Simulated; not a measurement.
# Co2Mn4O8, PBE +U: a self-consistent calculation at fixed positions

Program: an electronic-structure code (development build), plane waves with its own PAW datasets. The cell is a known structure type with other elements put in, at an estimated volume. It was generated, and needn't be a real material.

## Input

Lengths are in Å, energies in eV and positions fractional. Keys for the starting density, mixing and convergence are left out.

```yaml
crystal:
  lattice:
    - [0.0, 4.11280154, 4.11280154]
    - [4.11280154, 0.0, 4.11280154]
    - [4.11280154, 4.11280154, 0.0]
  atoms:
    - { symbol: Co, position: [0.0, 0.0, 0.0], spin: 3.0 }
    - { symbol: Co, position: [0.25, 0.25, 0.25], spin: 3.0 }
    - { symbol: Mn, position: [0.625, 0.625, 0.625], spin: -4.5 }
    - { symbol: Mn, position: [0.125, 0.625, 0.625], spin: -4.5 }
    - { symbol: Mn, position: [0.625, 0.625, 0.125], spin: -4.5 }
    - { symbol: Mn, position: [0.625, 0.125, 0.625], spin: -4.5 }
    - { symbol: O, position: [0.3896, 0.3896, 0.3896], spin: 0.0 }
    - { symbol: O, position: [0.4188, 0.8604, 0.8604], spin: 0.0 }
    - { symbol: O, position: [0.3896, 0.3896, 0.8312], spin: 0.0 }
    - { symbol: O, position: [0.8604, 0.4188, 0.8604], spin: 0.0 }
    - { symbol: O, position: [0.8312, 0.3896, 0.3896], spin: 0.0 }
    - { symbol: O, position: [0.8604, 0.8604, 0.8604], spin: 0.0 }
    - { symbol: O, position: [0.3896, 0.8312, 0.3896], spin: 0.0 }
    - { symbol: O, position: [0.8604, 0.8604, 0.4188], spin: 0.0 }
kpoints:
  mp_grid: { grid: [4, 4, 4], shift: [0.0, 0.0, 0.0] }
magnetization:
  spin_polarized: true
scf:
  occupations: { method: methfessel_paxton, width: 0.0124 }
hamiltonian:
  pseudopotentials: { kind: paw }
  xc: pbe
  hubbard:
    projectors: atomic
    sites:
      - { species: Co, l: d, u_eff: 1.85 }
      - { species: Mn, l: d, u_eff: 6.55 }
basis:
  ecutwfc: 420
```

## Result

- Free energy: -30370.4627 eV per cell, -2169.3188 eV per atom (its zero depends on the PAW datasets)
- Energy extrapolated to zero smearing: -30370.4626 eV per cell
- Valence electrons: 142
- k-points at the start of the run: 36 (the crystal's symmetry wasn't imposed)
- Spin: collinear
- Total spin moment of the cell: about -10.0 μB

Electrons near each atom are the smooth valence density's integral over a sphere (radii in Å: Co 1.39, Mn 1.40, O 0.95). The spheres may overlap, only waves up to 11 Å⁻¹ are summed, and the values aren't ionic charges. The spin moments are the program's own, from other spheres that don't overlap.

| Atom | Electrons | Spin moment, μB |
|---|---|---|
| Co 1 | 16.65 | 2.36 |
| Co 2 | 16.65 | 2.36 |
| Mn 3 | 15.53 | -3.55 |
| Mn 4 | 15.53 | -3.55 |
| Mn 5 | 15.53 | -3.55 |
| Mn 6 | 15.53 | -3.55 |
| O 7 | 5.80 | 0.18 |
| O 8 | 5.80 | 0.18 |
| O 9 | 5.80 | 0.18 |
| O 10 | 5.80 | 0.18 |
| O 11 | 5.80 | 0.18 |
| O 12 | 5.80 | 0.18 |
| O 13 | 5.80 | 0.18 |
| O 14 | 5.80 | 0.18 |

Long-wave Fourier components of the smooth valence density, as its integral over the cell times exp(-iG·r), in electrons:

| h k l | d, Å | Re | Im |
|---|---|---|---|
| 0 0 1 | 4.749 | -7.19 | 7.19 |
| 0 1 0 | 4.749 | -7.19 | 7.19 |
| 1 0 0 | 4.749 | -7.19 | 7.19 |
| 1 1 1 | 4.749 | -7.19 | -7.19 |
| 0 1 -1 | 2.908 | 25.8 | 0.00 |
| 1 0 -1 | 2.908 | 25.8 | 0.00 |
| 1 1 2 | 2.908 | 25.8 | 0.00 |
| 1 2 1 | 2.908 | 25.8 | 0.00 |
| 1 -1 0 | 2.908 | 25.8 | 0.00 |
| 2 1 1 | 2.908 | 25.8 | 0.00 |
| 1 2 2 | 2.480 | 23.0 | -23.0 |
| 2 1 2 | 2.480 | 23.0 | -23.0 |
| 0 1 2 | 2.480 | 23.0 | 23.0 |
| 0 2 1 | 2.480 | 23.0 | 23.0 |

This state isn't known to be the ground state.
